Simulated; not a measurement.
# Br7La6, PBE: a self-consistent calculation at fixed positions

Program: an electronic-structure code (development build), plane waves with its own PAW datasets. The cell is a known structure type with other elements put in, then strained and with its atoms displaced. It was generated, and needn't be a real material.

## Input

Lengths are in Å, energies in eV and positions fractional. Keys for the starting density, mixing and convergence are left out.

```yaml
crystal:
  lattice:
    - [-0.037956, 3.873045, -0.000525]
    - [10.227384, -2.039447, 0.071528]
    - [-3.646041, 1.973757, -9.83851]
  atoms:
    - { symbol: Br, position: [0.390487, 0.847398, 0.053583] }
    - { symbol: Br, position: [0.585779, 0.16319, 0.957587] }
    - { symbol: Br, position: [0.151622, 0.487282, 0.161881] }
    - { symbol: Br, position: [0.839042, 0.508167, 0.839855] }
    - { symbol: La, position: [0.145135, 0.67971, 0.418138] }
    - { symbol: La, position: [0.877636, 0.319141, 0.581987] }
    - { symbol: La, position: [0.323301, 0.99407, 0.360503] }
    - { symbol: La, position: [0.680525, 0.99978, 0.642281] }
    - { symbol: La, position: [0.782015, 0.70027, 0.153514] }
    - { symbol: La, position: [0.247291, 0.297911, 0.843179] }
    - { symbol: Br, position: [0.5255, 0.499264, 0.500671] }
    - { symbol: Br, position: [0.070411, 0.831165, 0.728475] }
    - { symbol: Br, position: [0.959146, 0.173913, 0.268293] }
kpoints:
  mp_grid: { grid: [5, 2, 2], shift: [0.5, 0.5, 0.5] }
magnetization:
  spin_polarized: false
scf:
  occupations: { method: fermi_dirac }
  lower_state_search: "off"
hamiltonian:
  pseudopotentials: { kind: paw }
  xc: pbe
basis:
  ecutwfc: 420
```

## Result

- Free energy: -56998.5876 eV per cell, -4384.5067 eV per atom (its zero depends on the PAW datasets)
- Energy extrapolated to zero smearing: -56998.4297 eV per cell
- Valence electrons: 115
- k-points at the start of the run: 10
- Spin: not polarised

Electrons near each atom are the smooth valence density's integral over a sphere (radii in Å: Br 1.40, La 1.40). The spheres may overlap, only waves up to 11 Å⁻¹ are summed, and the values aren't ionic charges.

| Atom | Electrons |
|---|---|
| Br 1 | 6.18 |
| Br 2 | 6.16 |
| Br 3 | 6.24 |
| Br 4 | 6.26 |
| La 5 | 8.36 |
| La 6 | 8.36 |
| La 7 | 8.31 |
| La 8 | 8.32 |
| La 9 | 8.37 |
| La 10 | 8.39 |
| Br 11 | 6.19 |
| Br 12 | 6.15 |
| Br 13 | 6.11 |

Long-wave Fourier components of the smooth valence density, as its integral over the cell times exp(-iG·r), in electrons:

| h k l | d, Å | Re | Im |
|---|---|---|---|
| 0 0 1 | 9.813 | -7.51 | -0.25 |
| 0 1 0 | 9.552 | -0.56 | -0.24 |
| 0 1 -1 | 8.505 | -18.0 | -0.59 |
| 0 1 1 | 5.886 | 10.6 | -0.50 |
| 0 1 -2 | 5.167 | -12.9 | 0.44 |
| 0 2 -1 | 5.052 | 5.87 | -0.47 |
| 0 0 2 | 4.906 | -1.81 | -0.85 |
| 0 2 0 | 4.776 | -1.55 | 1.11 |
| 0 2 -2 | 4.252 | -8.66 | -0.57 |
| 0 1 2 | 3.848 | 2.07 | -0.50 |
| 0 2 1 | 3.800 | -21.1 | -0.09 |
| 1 -1 1 | 3.789 | 6.43 | -0.84 |
| 1 0 0 | 3.762 | 5.15 | -0.98 |
| 1 -1 0 | 3.691 | -11.5 | -1.63 |

This state isn't known to be the ground state.
